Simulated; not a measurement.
# Gd2Hg2, HSE06: a self-consistent calculation at fixed positions

Program: an electronic-structure code (development build), plane waves with its own PAW datasets. The cell is strained, with displaced atoms. It was generated, and needn't be a real material.

## Input

Lengths are in Å, energies in eV and positions fractional. Keys for the starting density, mixing and convergence are left out.

```yaml
crystal:
  lattice:
    - [7.457483, -0.023604, -0.000164]
    - [-0.011802, 3.718199, -0.003666]
    - [-8.2e-05, -0.003666, 3.734747]
  atoms:
    - { symbol: Gd, position: [0.011764, 0.949035, 0.019203], spin: 7.0 }
    - { symbol: Gd, position: [0.469586, 0.006943, 0.030319], spin: 7.0 }
    - { symbol: Hg, position: [0.26666, 0.432378, 0.525727], spin: 0.0 }
    - { symbol: Hg, position: [0.780259, 0.478014, 0.526381], spin: 0.0 }
kpoints:
  mp_grid: { grid: [1, 3, 3], shift: [0, 0, 0] }
magnetization:
  spin_polarized: true
scf:
  occupations: { method: fermi_dirac }
hamiltonian:
  pseudopotentials: { kind: paw }
  xc: hse06
basis:
  ecutwfc: 420
```

## Result

The hybrid ran on the mesh above. Its free energy and density were then corrected to a 3×5×5 mesh, by adding the change that a PBE run showed between the two meshes.

- Free energy: -46305.2148 eV per cell, -11576.3037 eV per atom (its zero depends on the PAW datasets)
- Valence electrons: 76
- k-points at the start of the run: 5
- Spin: collinear
- Total spin moment of the cell: about 15.2 μB

Electrons near each atom are the smooth valence density's integral over a sphere (radii in Å: Gd 1.40, Hg 1.40). The spheres may overlap, only waves up to 11 Å⁻¹ are summed, and the values aren't ionic charges. The spin moments are the program's own, from other spheres that don't overlap.

| Atom | Electrons | Spin moment, μB |
|---|---|---|
| Gd 1 | 15.65 | 7.27 |
| Gd 2 | 15.67 | 7.19 |
| Hg 3 | 18.80 | 0.00 |
| Hg 4 | 18.66 | 0.05 |

Long-wave Fourier components of the smooth valence density, as the integral over the cell of the density times exp(-iG·r), in electrons:

| h k l | d, Å | Re | Im |
|---|---|---|---|
| 1 0 0 | 7.457 | 1.81 | -4.49 |
| 0 0 1 | 3.735 | -4.82 | 1.00 |
| 2 0 0 | 3.729 | -4.55 | 11.3 |
| 0 1 0 | 3.718 | -4.09 | -4.75 |
| 1 0 -1 | 3.339 | -0.29 | -3.71 |
| 1 0 1 | 3.339 | -1.37 | -1.83 |
| 1 -1 0 | 3.336 | 1.96 | -8.11 |
| 1 1 0 | 3.319 | -5.20 | 0.41 |
| 2 -1 0 | 2.641 | 35.0 | -12.4 |
| 2 0 -1 | 2.639 | 38.7 | 1.80 |
| 2 0 1 | 2.639 | 37.6 | -10.5 |
| 0 1 -1 | 2.638 | 37.1 | 14.7 |
| 0 1 1 | 2.632 | 39.5 | 2.26 |
| 2 1 0 | 2.624 | 39.0 | 4.29 |

This state isn't known to be the ground state. The atoms' spin moments are those before the correction to the finer mesh.
